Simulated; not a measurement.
# Ru3Zr3Si3Cu3I3, PBE: a self-consistent calculation at fixed positions

Program: an electronic-structure code (development build), plane waves with its own PAW datasets. The cell is a stack of two films. It was generated, and needn't be a real material.

## Input

Lengths are in Å, energies in eV and positions fractional. Keys for the starting density, mixing and convergence are left out.

```yaml
crystal:
  lattice:
    - [4.079421, -0.001705, -0.045114]
    - [-0.002732, 6.4849, 0.081999]
    - [-0.149208, 0.16928, 13.193173]
  atoms:
    - { symbol: Ru, position: [0.436183, 0.436114, 0.275412] }
    - { symbol: Ru, position: [0.41983, 0.051846, 0.369013] }
    - { symbol: Ru, position: [0.441589, 0.942395, 0.056722] }
    - { symbol: Zr, position: [0.976288, 0.603197, 0.12764] }
    - { symbol: Zr, position: [0.947621, 0.736899, 0.380372] }
    - { symbol: Zr, position: [0.987303, 0.126643, 0.193809] }
    - { symbol: Si, position: [0.950195, 0.327684, 0.375577] }
    - { symbol: Si, position: [0.437659, 0.321803, 0.082031] }
    - { symbol: Si, position: [0.46339, 0.800537, 0.234118] }
    - { symbol: Cu, position: [0.261819, 0.685532, 0.531513] }
    - { symbol: Cu, position: [0.795301, 0.180006, 0.714547] }
    - { symbol: Cu, position: [0.26814, 0.696104, 0.872582] }
    - { symbol: I, position: [0.823258, 0.453917, 0.540212] }
    - { symbol: I, position: [0.321373, 0.921501, 0.726045] }
    - { symbol: I, position: [0.792688, 0.429431, 0.881673] }
kpoints:
  mp_grid: { grid: [5, 3, 2], shift: [0.5, 0.5, 0.5] }
magnetization:
  spin_polarized: false
scf:
  occupations: { method: fermi_dirac, width: 0.0102 }
  lower_state_search: "off"
hamiltonian:
  pseudopotentials: { kind: paw }
  xc: pbe
basis:
  ecutwfc: 420
```

## Result

- Free energy: -74507.9608 eV per cell, -4967.1974 eV per atom (its zero depends on the PAW datasets)
- Energy extrapolated to zero smearing: -74507.9581 eV per cell
- Valence electrons: 204
- k-points at the start of the run: 15
- Spin: not polarised

Electrons near each atom are the smooth valence density's integral over a sphere (radii in Å: Ru 1.40, Zr 1.40, Si 1.40, Cu 1.40, I 1.40). The spheres may overlap, only waves up to 11 Å⁻¹ are summed, and the values aren't ionic charges.

| Atom | Electrons |
|---|---|
| Ru 1 | 15.27 |
| Ru 2 | 15.07 |
| Ru 3 | 14.98 |
| Zr 4 | 9.98 |
| Zr 5 | 10.18 |
| Zr 6 | 10.00 |
| Si 7 | 3.69 |
| Si 8 | 3.41 |
| Si 9 | 3.75 |
| Cu 10 | 18.69 |
| Cu 11 | 18.27 |
| Cu 12 | 18.44 |
| I 13 | 15.31 |
| I 14 | 15.18 |
| I 15 | 15.10 |

Long-wave Fourier components of the smooth valence density, as its integral over the cell times exp(-iG·r), in electrons:

| h k l | d, Å | Re | Im |
|---|---|---|---|
| 0 0 1 | 13.188 | -9.62 | -0.51 |
| 0 0 2 | 6.594 | -12.9 | 9.23 |
| 0 1 0 | 6.483 | -9.78 | 14.8 |
| 0 1 1 | 5.878 | 1.60 | 1.33 |
| 0 1 -1 | 5.760 | 9.62 | -0.42 |
| 0 1 2 | 4.683 | -30.8 | 14.8 |
| 0 1 -2 | 4.565 | -13.0 | 40.8 |
| 0 0 3 | 4.396 | -13.2 | -2.46 |
| 1 0 0 | 4.079 | -6.65 | -16.1 |
| 1 0 -1 | 3.921 | 2.75 | -7.52 |
| 1 0 1 | 3.872 | -12.9 | 6.96 |
| 0 1 3 | 3.682 | 33.9 | -76.9 |
| 0 1 -3 | 3.596 | 45.3 | 31.2 |
| 1 0 -2 | 3.504 | -6.04 | 2.41 |

This state isn't known to be the ground state.
